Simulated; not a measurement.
# BaP2Zn2, a composed functional: a self-consistent calculation at fixed positions

Program: an electronic-structure code (development build), plane waves with its own PAW datasets. The cell is disordered. It was generated, and needn't be a real material.

## Input

Lengths are in Å, energies in eV and positions fractional. Keys for the starting density, mixing and convergence are left out.

```yaml
crystal:
  lattice:
    - [5.349211, 0.258862, -0.202978]
    - [0.319616, 4.513741, -0.046132]
    - [0.261467, -0.457184, 4.594167]
  atoms:
    - { symbol: Ba, position: [0.58579, 0.349294, 0.075733] }
    - { symbol: P, position: [0.060987, 0.66676, 0.264959] }
    - { symbol: P, position: [0.844312, 0.77767, 0.72692] }
    - { symbol: Zn, position: [0.992655, 0.2446, 0.558304] }
    - { symbol: Zn, position: [0.422594, 0.918999, 0.526975] }
kpoints:
  mp_grid: { grid: [4, 4, 4], shift: [0.0, 0.0, 0.0] }
magnetization:
  spin_polarized: false
scf:
  occupations: { method: fermi_dirac }
  lower_state_search: "off"
hamiltonian:
  pseudopotentials: { kind: paw }
  xc: { exchange: { rpw86: 0.6, slater: 0.4 }, correlation: lyp }
basis:
  ecutwfc: 420
```

## Result

- Free energy: -13966.5262 eV per cell, -2793.3052 eV per atom (its zero depends on the PAW datasets)
- Energy extrapolated to zero smearing: -13966.4904 eV per cell
- Valence electrons: 44
- k-points at the start of the run: 36
- Spin: not polarised

Electrons near each atom are the smooth valence density's integral over a sphere (radii in Å: Ba 1.40, P 1.39, Zn 1.40). The spheres may overlap, only waves up to 11 Å⁻¹ are summed, and the values aren't ionic charges.

| Atom | Electrons |
|---|---|
| Ba 1 | 7.48 |
| P 2 | 4.46 |
| P 3 | 4.55 |
| Zn 4 | 11.35 |
| Zn 5 | 11.27 |

Long-wave Fourier components of the smooth valence density, as its integral over the cell times exp(-iG·r), in electrons:

| h k l | d, Å | Re | Im |
|---|---|---|---|
| 1 0 0 | 5.319 | 0.85 | 0.69 |
| 0 0 1 | 4.597 | -14.8 | 2.53 |
| 0 1 0 | 4.467 | 4.61 | -4.07 |
| 1 1 0 | 3.645 | -2.29 | -11.0 |
| 1 0 1 | 3.525 | -5.58 | 8.43 |
| 1 0 -1 | 3.433 | -2.83 | 2.93 |
| 0 1 -1 | 3.390 | -10.9 | -3.56 |
| 1 -1 0 | 3.233 | -8.23 | 2.97 |
| 0 1 1 | 3.045 | -8.48 | 4.54 |
| 1 1 -1 | 2.958 | 1.54 | 18.5 |
| 1 -1 1 | 2.770 | 3.62 | -9.12 |
| 1 1 1 | 2.765 | 11.3 | 12.3 |
| 2 0 0 | 2.660 | 13.8 | 5.19 |
| 1 -1 -1 | 2.535 | 11.8 | -9.75 |

This state isn't known to be the ground state.
